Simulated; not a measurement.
# La3Ga, PBE: a self-consistent calculation at fixed positions

Program: an electronic-structure code (development build), plane waves with its own PAW datasets. The cell is strained, with displaced atoms. It was generated, and needn't be a real material.

## Input

Lengths are in Å, energies in eV and positions fractional. Keys for the starting density, mixing and convergence are left out.

```yaml
crystal:
  lattice:
    - [5.669804, 0.006039, -0.001038]
    - [0.006039, 5.508879, -0.000695]
    - [-0.001038, -0.000695, 5.6179]
  atoms:
    - { symbol: La, position: [0.968931, 0.545172, 0.536883] }
    - { symbol: La, position: [0.531535, 0.990028, 0.481258] }
    - { symbol: La, position: [0.527422, 0.518289, 0.988443] }
    - { symbol: Ga, position: [0.070093, 0.043582, 0.080365] }
kpoints:
  mp_grid: { grid: [3, 3, 3], shift: [0.0, 0.5, 0.5] }
magnetization:
  spin_polarized: false
scf:
  occupations: { method: fermi_dirac }
  lower_state_search: "off"
hamiltonian:
  pseudopotentials: { kind: paw }
  xc: pbe
basis:
  ecutwfc: 420
```

## Result

- Free energy: -22532.5642 eV per cell, -5633.1410 eV per atom (its zero depends on the PAW datasets)
- Energy extrapolated to zero smearing: -22532.4350 eV per cell
- Valence electrons: 46
- k-points at the start of the run: 14
- Spin: not polarised

Electrons near each atom are the smooth valence density's integral over a sphere (radii in Å: La 1.40, Ga 1.40). The spheres may overlap, only waves up to 11 Å⁻¹ are summed, and the values aren't ionic charges.

| Atom | Electrons |
|---|---|
| La 1 | 8.16 |
| La 2 | 8.15 |
| La 3 | 8.14 |
| Ga 4 | 11.60 |

Long-wave Fourier components of the smooth valence density, as its integral over the cell times exp(-iG·r), in electrons:

| h k l | d, Å | Re | Im |
|---|---|---|---|
| 1 0 0 | 5.670 | 2.68 | -0.45 |
| 0 0 1 | 5.618 | 2.47 | -4.16 |
| 0 1 0 | 5.509 | 3.65 | 0.47 |
| 1 0 -1 | 3.991 | 5.07 | -2.15 |
| 1 0 1 | 3.990 | 0.31 | -8.14 |
| 1 1 0 | 3.955 | 1.92 | -7.18 |
| 1 -1 0 | 3.947 | 5.40 | -3.21 |
| 0 1 -1 | 3.934 | 4.48 | 3.43 |
| 0 1 1 | 3.933 | 1.05 | -10.9 |
| 1 1 -1 | 3.235 | 22.0 | -3.97 |
| 1 1 1 | 3.233 | 16.2 | -11.2 |
| 1 -1 -1 | 3.230 | 20.6 | 3.76 |
| 1 -1 1 | 3.229 | 20.3 | -5.28 |
| 2 0 0 | 2.835 | 15.5 | -8.05 |

This state isn't known to be the ground state.
